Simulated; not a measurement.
# Ba2S5SeTa2, PBE: a self-consistent calculation at fixed positions

Program: an electronic-structure code (development build), plane waves with its own PAW datasets. The cell is a crystal's, with a point defect. It was generated, and needn't be a real material.

## Input

Lengths are in Å, energies in eV and positions fractional. Keys for the starting density, mixing and convergence are left out.

```yaml
crystal:
  lattice:
    - [6.629737, 0.071822, -0.023262]
    - [-3.252668, 5.716259, 0.053759]
    - [-0.019517, 0.040815, 5.783348]
  atoms:
    - { symbol: Ba, position: [0.330344, 0.668897, 0.751541] }
    - { symbol: Ba, position: [0.666253, 0.340399, 0.237736] }
    - { symbol: S, position: [0.159256, 0.352329, 0.274324] }
    - { symbol: S, position: [0.838764, 0.186382, 0.736698] }
    - { symbol: Se, position: [0.690768, 0.832528, 0.272635] }
    - { symbol: S, position: [0.82201, 0.658153, 0.735919] }
    - { symbol: S, position: [0.170714, 0.815143, 0.275612] }
    - { symbol: S, position: [0.336251, 0.158443, 0.749158] }
    - { symbol: Ta, position: [0.004546, 0.980059, 0.975351] }
    - { symbol: Ta, position: [0.994132, 0.999606, 0.506654] }
kpoints:
  mp_grid: { grid: [3, 3, 3], shift: [0.5, 0.0, 0.5] }
magnetization:
  spin_polarized: false
scf:
  occupations: { method: fermi_dirac }
  lower_state_search: "off"
hamiltonian:
  pseudopotentials: { kind: paw }
  xc: pbe
basis:
  ecutwfc: 420
```

## Result

- Free energy: -41755.4346 eV per cell, -4175.5435 eV per atom (its zero depends on the PAW datasets)
- Energy extrapolated to zero smearing: -41755.3810 eV per cell
- Valence electrons: 92
- k-points at the start of the run: 14
- Spin: not polarised

Electrons near each atom are the smooth valence density's integral over a sphere (radii in Å: Ba 1.40, S 1.32, Se 1.40, Ta 1.40). The spheres may overlap, only waves up to 11 Å⁻¹ are summed, and the values aren't ionic charges.

| Atom | Electrons |
|---|---|
| Ba 1 | 7.34 |
| Ba 2 | 7.35 |
| S 3 | 5.42 |
| S 4 | 5.50 |
| Se 5 | 15.56 |
| S 6 | 5.61 |
| S 7 | 5.46 |
| S 8 | 5.57 |
| Ta 9 | 11.47 |
| Ta 10 | 11.83 |

Long-wave Fourier components of the smooth valence density, as its integral over the cell times exp(-iG·r), in electrons:

| h k l | d, Å | Re | Im |
|---|---|---|---|
| 1 0 0 | 5.798 | 16.1 | 9.23 |
| 0 0 1 | 5.783 | -3.94 | -7.17 |
| 0 1 0 | 5.751 | 21.6 | 10.0 |
| 1 -1 0 | 5.690 | 23.3 | 5.77 |
| 0 1 1 | 4.107 | 4.68 | -2.87 |
| 1 0 1 | 4.096 | 10.3 | 2.81 |
| 1 0 -1 | 4.092 | -11.6 | -5.72 |
| 1 -1 -1 | 4.083 | -6.59 | 0.76 |
| 0 1 -1 | 4.048 | -7.08 | 1.07 |
| 1 -1 1 | 4.029 | 3.79 | -7.52 |
| 1 1 0 | 3.350 | 8.08 | 2.10 |
| 2 -1 0 | 3.314 | 8.24 | 4.71 |
| 1 -2 0 | 3.288 | 24.5 | -4.14 |
| 1 1 1 | 2.910 | 4.12 | 9.37 |

This state isn't known to be the ground state.
